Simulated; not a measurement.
# Ba2RhMoO6, PBE: a self-consistent calculation at fixed positions

Program: an electronic-structure code (development build), plane waves with its own PAW datasets. The cell is a known structure type with other elements put in, then strained and with its atoms displaced. It was generated, and needn't be a real material.

## Input

Lengths are in Å, energies in eV and positions fractional. Keys for the starting density, mixing and convergence are left out.

```yaml
crystal:
  lattice:
    - [-0.028536, 3.77556, 3.768695]
    - [3.88406, -0.205579, 3.945738]
    - [3.826482, 3.895025, -0.148002]
  atoms:
    - { symbol: Ba, position: [0.265765, 0.246, 0.272124] }
    - { symbol: Ba, position: [0.73683, 0.765437, 0.755891] }
    - { symbol: Rh, position: [0.01257, 0.000254, 0.9758] }
    - { symbol: Mo, position: [0.513158, 0.485681, 0.509135] }
    - { symbol: O, position: [0.76222, 0.231821, 0.270779] }
    - { symbol: O, position: [0.259512, 0.743344, 0.266032] }
    - { symbol: O, position: [0.275861, 0.717634, 0.738337] }
    - { symbol: O, position: [0.742156, 0.270246, 0.741481] }
    - { symbol: O, position: [0.260812, 0.2543, 0.731872] }
    - { symbol: O, position: [0.746191, 0.756019, 0.269149] }
kpoints:
  mp_grid: { grid: [4, 4, 4], shift: [0.0, 0.0, 0.0] }
magnetization:
  spin_polarized: false
scf:
  occupations: { method: fermi_dirac }
  lower_state_search: "off"
hamiltonian:
  pseudopotentials: { kind: paw }
  xc: pbe
basis:
  ecutwfc: 420
```

## Result

- Free energy: -26666.6233 eV per cell, -2666.6623 eV per atom (its zero depends on the PAW datasets)
- Energy extrapolated to zero smearing: -26666.5428 eV per cell
- Valence electrons: 87
- k-points at the start of the run: 36
- Spin: not polarised

Electrons near each atom are the smooth valence density's integral over a sphere (radii in Å: Ba 1.40, Rh 1.40, Mo 1.40, O 0.95). The spheres may overlap, only waves up to 11 Å⁻¹ are summed, and the values aren't ionic charges.

| Atom | Electrons |
|---|---|
| Ba 1 | 7.53 |
| Ba 2 | 7.52 |
| Rh 3 | 16.80 |
| Mo 4 | 14.31 |
| O 5 | 5.78 |
| O 6 | 5.73 |
| O 7 | 5.86 |
| O 8 | 5.85 |
| O 9 | 5.82 |
| O 10 | 5.75 |

Long-wave Fourier components of the smooth valence density, as its integral over the cell times exp(-iG·r), in electrons:

| h k l | d, Å | Re | Im |
|---|---|---|---|
| 0 1 0 | 4.684 | 2.71 | -0.98 |
| 0 0 1 | 4.593 | -0.71 | 2.67 |
| 1 0 0 | 4.414 | 0.64 | -0.15 |
| 1 1 1 | 4.370 | 3.36 | 1.27 |
| 1 0 1 | 3.927 | 21.9 | -0.88 |
| 1 1 0 | 3.921 | 21.9 | -0.02 |
| 0 1 1 | 3.869 | 21.9 | 1.12 |
| 0 1 -1 | 2.897 | 15.0 | 1.88 |
| 1 -1 0 | 2.786 | 14.6 | 0.31 |
| 1 2 1 | 2.762 | 14.2 | -1.62 |
| 1 0 -1 | 2.746 | 13.9 | -0.91 |
| 1 1 2 | 2.727 | 13.4 | 0.67 |
| 2 1 1 | 2.667 | 13.1 | -1.29 |
| 1 -1 1 | 2.436 | 3.34 | 2.10 |

This state isn't known to be the ground state.
